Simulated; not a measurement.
# Zn2Tb2, PBE: a self-consistent calculation at fixed positions

Program: an electronic-structure code (development build), plane waves with its own PAW datasets. The cell matches entry 1540130 of the Crystallography Open Database, at 1.049 times its volume per atom.

## Input

Lengths are in Å, energies in eV and positions fractional. Keys for the starting density, mixing and convergence are left out.

```yaml
crystal:
  lattice:
    - [7.2678353, 0.0, 0.0]
    - [0.0, 3.63391765, 0.0]
    - [0.0, 0.0, 3.63391765]
  atoms:
    - { symbol: Zn, position: [0.25, 0.5, 0.5] }
    - { symbol: Zn, position: [0.75, 0.5, 0.5] }
    - { symbol: Tb, position: [0.0, 0.0, 0.0], spin: 6.0 }
    - { symbol: Tb, position: [0.5, 0.0, 0.0], spin: 6.0 }
kpoints:
  mp_grid: { grid: [3, 5, 5], shift: [0.0, 0.5, 0.5] }
magnetization:
  spin_polarized: true
scf:
  occupations: { method: fermi_dirac }
hamiltonian:
  pseudopotentials: { kind: paw }
  xc: pbe
basis:
  ecutwfc: 420
```

## Result

- Free energy: -26527.0100 eV per cell, -6631.7525 eV per atom (its zero depends on the PAW datasets)
- Energy extrapolated to zero smearing: -26526.7884 eV per cell
- Valence electrons: 62
- k-points at the start of the run: 38 (the crystal's symmetry wasn't imposed)
- Spin: collinear
- Total spin moment of the cell: about 12.2 μB

Electrons near each atom are the smooth valence density's integral over a sphere (radii in Å: Zn 1.40, Tb 1.40). The spheres may overlap, only waves up to 11 Å⁻¹ are summed, and the values aren't ionic charges. The spin moments are the program's own, from other spheres that don't overlap.

| Atom | Electrons | Spin moment, μB |
|---|---|---|
| Zn 1 | 11.17 | 0.03 |
| Zn 2 | 11.17 | 0.03 |
| Tb 3 | 16.81 | 5.89 |
| Tb 4 | 16.81 | 5.89 |

Long-wave Fourier components of the smooth valence density, as its integral over the cell times exp(-iG·r), in electrons:

| h k l | d, Å | Re | Im |
|---|---|---|---|
| 0 0 1 | 3.634 | 7.60 | 0.00 |
| 0 1 0 | 3.634 | 7.60 | 0.00 |
| 2 0 0 | 3.634 | 7.60 | 0.00 |
| 0 1 1 | 2.570 | 35.5 | 0.00 |
| 0 1 -1 | 2.570 | 35.5 | 0.00 |
| 2 0 1 | 2.570 | 35.5 | 0.00 |
| 2 0 -1 | 2.570 | 35.5 | 0.00 |
| 2 1 0 | 2.570 | 35.5 | 0.00 |
| 2 -1 0 | 2.570 | 35.5 | 0.00 |
| 2 1 1 | 2.098 | 3.34 | 0.00 |
| 2 1 -1 | 2.098 | 3.34 | 0.00 |
| 2 -1 1 | 2.098 | 3.34 | 0.00 |
| 2 -1 -1 | 2.098 | 3.34 | 0.00 |
| 0 0 2 | 1.817 | 25.0 | 0.00 |

This state isn't known to be the ground state. An open f shell has many self-consistent states, and a run often ends in a higher one.
